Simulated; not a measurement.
# Si2Ce2Cu2, PBE +U with spin-orbit coupling: a self-consistent calculation at fixed positions

Program: an electronic-structure code (development build), plane waves with its own PAW datasets. The cell is a known structure type with other elements put in, at an estimated volume. It was generated, and needn't be a real material.

## Input

Lengths are in Å, energies in eV and positions fractional. Keys for the starting density, mixing and convergence are left out.

```yaml
crystal:
  lattice:
    - [4.281114, 0.0, 0.0]
    - [-2.140557, 3.707555, 0.0]
    - [0.0, 0.0, 7.427226]
  atoms:
    - { symbol: Si, position: [0.3333, 0.6667, 0.75] }
    - { symbol: Si, position: [0.6666, 0.3333, 0.25] }
    - { symbol: Ce, position: [0.0, 0.0, 0.0] }
    - { symbol: Ce, position: [0.0, 0.0, 0.5] }
    - { symbol: Cu, position: [0.3333, 0.6667, 0.25] }
    - { symbol: Cu, position: [0.6666, 0.3333, 0.75] }
kpoints:
  mp_grid: { grid: [5, 5, 3], shift: [0.0, 0.0, 0.5] }
magnetization:
  noncollinear: true
  spin_orbit: true
scf:
  occupations: { method: fermi_dirac, width: 0.0132 }
hamiltonian:
  pseudopotentials: { kind: paw_fr }
  xc: pbe
  hubbard:
    projectors: all-electron-ortho-atomic
    sites: [{ species: Ce, l: f, u_eff: 3.06 }]
basis:
  ecutwfc: 420
```

## Result

- Free energy: -27686.4509 eV per cell, -4614.4085 eV per atom (its zero depends on the PAW datasets)
- Energy extrapolated to zero smearing: -27686.4452 eV per cell
- Valence electrons: 70
- k-points at the start of the run: 18
- Spin: spinor wavefunctions, with every site's spin moment under 0.01 μB

Electrons near each atom are the smooth valence density's integral over a sphere (radii in Å: Si 1.40, Ce 1.40, Cu 1.40). The spheres may overlap, only waves up to 11 Å⁻¹ are summed, and the values aren't ionic charges.

| Atom | Electrons |
|---|---|
| Si 1 | 3.45 |
| Si 2 | 3.45 |
| Ce 3 | 9.30 |
| Ce 4 | 9.30 |
| Cu 5 | 18.64 |
| Cu 6 | 18.64 |

Eigenvalues of the Hubbard occupation matrices (spin and orbital together):

- Ce 3 4f: 0.01 0.01 0.01 0.01 0.02 0.02 0.02 0.02 0.03 0.03 0.03 0.03 0.33 0.33
- Ce 4 4f: 0.01 0.01 0.01 0.01 0.02 0.02 0.02 0.02 0.03 0.03 0.03 0.03 0.33 0.33

Long-wave Fourier components of the smooth valence density, as its integral over the cell times exp(-iG·r), in electrons:

| h k l | d, Å | Re | Im |
|---|---|---|---|
| 0 0 2 | 3.714 | -22.9 | 0.00 |
| 0 1 0 | 3.708 | -5.32 | 0.00 |
| 1 0 0 | 3.708 | -5.33 | -0.01 |
| 1 -1 0 | 3.708 | -5.33 | -0.01 |
| 0 1 1 | 3.317 | 23.8 | 0.00 |
| 0 1 -1 | 3.317 | -23.8 | 0.00 |
| 1 0 1 | 3.317 | -23.8 | -0.01 |
| 1 0 -1 | 3.317 | 23.8 | 0.01 |
| 1 -1 1 | 3.317 | 23.8 | 0.01 |
| 1 -1 -1 | 3.317 | -23.8 | -0.01 |
| 0 1 2 | 2.624 | 21.1 | 0.00 |
| 0 1 -2 | 2.624 | 21.1 | 0.00 |
| 1 0 2 | 2.624 | 21.1 | 0.00 |
| 1 0 -2 | 2.624 | 21.1 | 0.00 |

A later search on this cell and these settings reached a state 239 meV per atom lower, so the state above isn't the ground state. An open f shell has many self-consistent states, and a run often ends in a higher one.
